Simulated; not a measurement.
# O10V4Na2, a composed functional: a self-consistent calculation at fixed positions

Program: an electronic-structure code (development build), plane waves with its own PAW datasets. The cell is strained, with displaced atoms. It was generated, and needn't be a real material.

## Input

Lengths are in Å, energies in eV and positions fractional. Keys for the starting density, mixing and convergence are left out.

```yaml
crystal:
  lattice:
    - [11.08305834, 0.05800487, -0.02790269]
    - [0.01860863, 3.58393954, 0.02135368]
    - [-0.01136675, 0.02711523, 4.54140767]
  atoms:
    - { symbol: O, position: [0.00282415, 0.00090114, 0.98333122] }
    - { symbol: O, position: [0.49980249, 0.49735693, 0.01826731] }
    - { symbol: O, position: [0.13840429, 0.99598864, 0.43771136] }
    - { symbol: O, position: [0.86128231, 0.00451203, 0.44188178] }
    - { symbol: O, position: [0.63671207, 0.49928891, 0.55869908] }
    - { symbol: O, position: [0.36510254, 0.49792349, 0.5563277] }
    - { symbol: V, position: [0.15267598, 0.00095318, 0.1101645], spin: 2.0 }
    - { symbol: V, position: [0.8481725, 0.99642603, 0.11565433], spin: 2.0 }
    - { symbol: V, position: [0.65190212, 0.5060726, 0.88909552], spin: 2.0 }
    - { symbol: V, position: [0.34878567, 0.49564401, 0.88760408], spin: 2.0 }
    - { symbol: O, position: [0.68068693, 0.99607219, 0.00585016] }
    - { symbol: O, position: [0.3191149, 0.00099845, 0.00833334] }
    - { symbol: O, position: [0.17996867, 0.4970474, 0.99349679] }
    - { symbol: O, position: [0.82086128, 0.4985599, 0.99669965] }
    - { symbol: Na, position: [0.49993217, 0.99678971, 0.34073368] }
    - { symbol: Na, position: [0.99986864, 0.49702309, 0.6555216] }
kpoints:
  mp_grid: { grid: [2, 5, 4], shift: [0.5, 0.0, 0.0] }
magnetization:
  spin_polarized: true
scf:
  occupations: { method: fermi_dirac }
hamiltonian:
  pseudopotentials: { kind: paw }
  xc:
    exchange: { pbe: { weight: 1.0, kappa: 0.811, mu: 0.1115 } }
    correlation: pbe
basis:
  ecutwfc: 420
```

## Result

- Free energy: -20049.4294 eV per cell, -1253.0893 eV per atom (its zero depends on the PAW datasets)
- Energy extrapolated to zero smearing: -20049.3692 eV per cell
- Valence electrons: 130
- k-points at the start of the run: 20
- Spin: collinear
- Total spin moment of the cell: about 1.2 μB

Electrons near each atom are the smooth valence density's integral over a sphere (radii in Å: O 0.95, V 1.40, Na 1.40). The spheres may overlap, only waves up to 11 Å⁻¹ are summed, and the values aren't ionic charges. The spin moments are the program's own, from other spheres that don't overlap.

| Atom | Electrons | Spin moment, μB |
|---|---|---|
| O 1 | 5.80 | -0.03 |
| O 2 | 5.80 | -0.03 |
| O 3 | 5.90 | -0.01 |
| O 4 | 5.91 | -0.01 |
| O 5 | 5.87 | -0.02 |
| O 6 | 5.86 | -0.02 |
| V 7 | 15.17 | 0.15 |
| V 8 | 15.00 | 0.22 |
| V 9 | 14.95 | 0.22 |
| V 10 | 14.92 | 0.21 |
| O 11 | 5.79 | 0.01 |
| O 12 | 5.80 | 0.01 |
| O 13 | 5.79 | 0.00 |
| O 14 | 5.79 | 0.01 |
| Na 15 | 8.39 | 0.00 |
| Na 16 | 8.37 | 0.00 |

Long-wave Fourier components of the smooth valence density, as the integral over the cell of the density times exp(-iG·r), in electrons:

| h k l | d, Å | Re | Im |
|---|---|---|---|
| 1 0 0 | 11.082 | -0.17 | -0.08 |
| 2 0 0 | 5.541 | -5.11 | -0.05 |
| 0 0 1 | 4.541 | 35.1 | -0.59 |
| 1 0 -1 | 4.210 | -0.09 | 5.51 |
| 1 0 1 | 4.194 | 0.10 | -6.08 |
| 3 0 0 | 3.694 | -0.41 | -0.33 |
| 2 0 -1 | 3.521 | -17.1 | -0.65 |
| 2 0 1 | 3.504 | -16.5 | -0.20 |
| 1 1 0 | 3.420 | 19.9 | -0.40 |
| 1 -1 0 | 3.399 | 21.2 | 0.08 |
| 2 1 0 | 3.024 | 0.09 | -0.35 |
| 2 -1 0 | 2.995 | -1.19 | -0.10 |
| 3 0 -1 | 2.873 | -0.14 | -36.7 |
| 3 0 1 | 2.859 | 0.19 | 36.4 |

This state isn't known to be the ground state.
